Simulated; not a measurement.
# O2Ir4, PBEsol: a self-consistent calculation at fixed positions

Program: an electronic-structure code (development build), plane waves with its own PAW datasets. The cell is a known structure type with other elements put in, at an estimated volume. It was generated, and needn't be a real material.

## Input

Lengths are in Å, energies in eV and positions fractional. Keys for the starting density, mixing and convergence are left out.

```yaml
crystal:
  lattice:
    - [0.0, 3.310979, 3.310979]
    - [3.310979, 0.0, 3.310979]
    - [3.310979, 3.310979, 0.0]
  atoms:
    - { symbol: O, position: [0.0, 0.0, 0.0] }
    - { symbol: O, position: [0.25, 0.25, 0.25] }
    - { symbol: Ir, position: [0.625, 0.625, 0.625] }
    - { symbol: Ir, position: [0.125, 0.625, 0.625] }
    - { symbol: Ir, position: [0.625, 0.625, 0.125] }
    - { symbol: Ir, position: [0.625, 0.125, 0.625] }
kpoints:
  mp_grid: { grid: [5, 5, 5], shift: [0.0, 0.0, 0.0] }
magnetization:
  spin_polarized: false
scf:
  occupations: { method: fermi_dirac }
  lower_state_search: "off"
hamiltonian:
  pseudopotentials: { kind: paw }
  xc: pbesol
basis:
  ecutwfc: 420
```

## Result

- Free energy: -48298.2560 eV per cell, -8049.7093 eV per atom (its zero depends on the PAW datasets)
- Energy extrapolated to zero smearing: -48298.1235 eV per cell
- Valence electrons: 80
- k-points at the start of the run: 10
- Spin: not polarised

Electrons near each atom are the smooth valence density's integral over a sphere (radii in Å: O 0.95, Ir 1.40). The spheres may overlap, only waves up to 11 Å⁻¹ are summed, and the values aren't ionic charges.

| Atom | Electrons |
|---|---|
| O 1 | 5.31 |
| O 2 | 5.31 |
| Ir 3 | 17.02 |
| Ir 4 | 17.02 |
| Ir 5 | 17.02 |
| Ir 6 | 17.02 |

Long-wave Fourier components of the smooth valence density, as its integral over the cell times exp(-iG·r), in electrons:

| h k l | d, Å | Re | Im |
|---|---|---|---|
| 0 1 0 | 3.823 | -12.0 | 12.0 |
| 1 0 0 | 3.823 | -12.0 | 12.0 |
| 1 1 1 | 3.823 | -12.0 | -12.0 |
| 0 0 1 | 3.823 | -12.0 | 12.0 |
| 1 2 1 | 2.341 | 7.11 | 0.00 |
| 2 1 1 | 2.341 | 7.11 | 0.00 |
| 0 1 -1 | 2.341 | 7.11 | 0.00 |
| 1 0 -1 | 2.341 | 7.11 | 0.00 |
| 1 1 2 | 2.341 | 7.11 | 0.00 |
| 1 -1 0 | 2.341 | 7.11 | 0.00 |
| 0 1 2 | 1.997 | 10.9 | 10.9 |
| 0 2 1 | 1.997 | 10.9 | 10.9 |
| 1 0 2 | 1.997 | 10.9 | 10.9 |
| 1 1 -1 | 1.997 | 10.9 | -10.9 |

This state isn't known to be the ground state.
